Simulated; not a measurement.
# BeCl4, PBE: a self-consistent calculation at fixed positions

Program: an electronic-structure code (development build), plane waves with its own PAW datasets. The system is an isolated atom, molecule or cluster in a periodic box.

## Input

Lengths are in Å, energies in eV and positions fractional. Keys for the starting density, mixing and convergence are left out.

```yaml
crystal:
  lattice:
    - [11.882518, 0.0, 0.0]
    - [0.0, 12.039653, 0.0]
    - [0.0, 0.0, 12.016653]
  atoms:
    - { symbol: Be, position: [0.50188645, 0.471178662, 0.524590843] }
    - { symbol: Cl, position: [0.54746267, 0.624619246, 0.541688205] }
    - { symbol: Cl, position: [0.380344812, 0.438223591, 0.623900771] }
    - { symbol: Cl, position: [0.619655188, 0.375380754, 0.547657403] }
    - { symbol: Cl, position: [0.449537636, 0.450235844, 0.376099229] }
kpoints:
  mp_grid: { grid: [1, 1, 1], shift: [0.0, 0.0, 0.0] }
magnetization:
  spin_polarized: false
scf:
  occupations: { method: gaussian, width: 0.1176 }
  lower_state_search: "off"
hamiltonian:
  pseudopotentials: { kind: paw }
  xc: pbe
basis:
  ecutwfc: 420
```

## Result

- Free energy: -4412.4559 eV per cell, -882.4912 eV per atom (its zero depends on the PAW datasets)
- Energy extrapolated to zero smearing: -4412.3652 eV per cell
- Valence electrons: 30
- k-points at the start of the run: 1
- Spin: not polarised

Electrons near each atom are the smooth valence density's integral over a sphere (radii in Å: Be 1.31, Cl 1.28). The spheres may overlap, only waves up to 11 Å⁻¹ are summed, and the values aren't ionic charges.

| Atom | Electrons |
|---|---|
| Be 1 | 3.54 |
| Cl 2 | 6.10 |
| Cl 3 | 6.11 |
| Cl 4 | 6.15 |
| Cl 5 | 6.10 |

Long-wave Fourier components of the smooth valence density, as its integral over the cell times exp(-iG·r), in electrons:

| h k l | d, Å | Re | Im |
|---|---|---|---|
| 0 1 0 | 12.040 | -23.8 | -4.91 |
| 0 0 1 | 12.017 | -24.2 | 3.99 |
| 1 0 0 | 11.883 | -24.3 | -0.10 |
| 0 1 1 | 8.505 | 19.4 | 0.72 |
| 0 1 -1 | 8.505 | 18.3 | 6.02 |
| 1 1 0 | 8.457 | 18.9 | 4.40 |
| 1 -1 0 | 8.457 | 19.9 | -1.42 |
| 1 0 1 | 8.449 | 19.5 | -3.71 |
| 1 0 -1 | 8.449 | 19.7 | 0.75 |
| 1 1 1 | 6.916 | -15.5 | -0.63 |
| 1 1 -1 | 6.916 | -15.3 | -2.84 |
| 1 -1 1 | 6.916 | -15.7 | 3.22 |
| 1 -1 -1 | 6.916 | -14.9 | 0.39 |
| 0 2 0 | 6.020 | 10.3 | 8.01 |

This state isn't known to be the ground state.
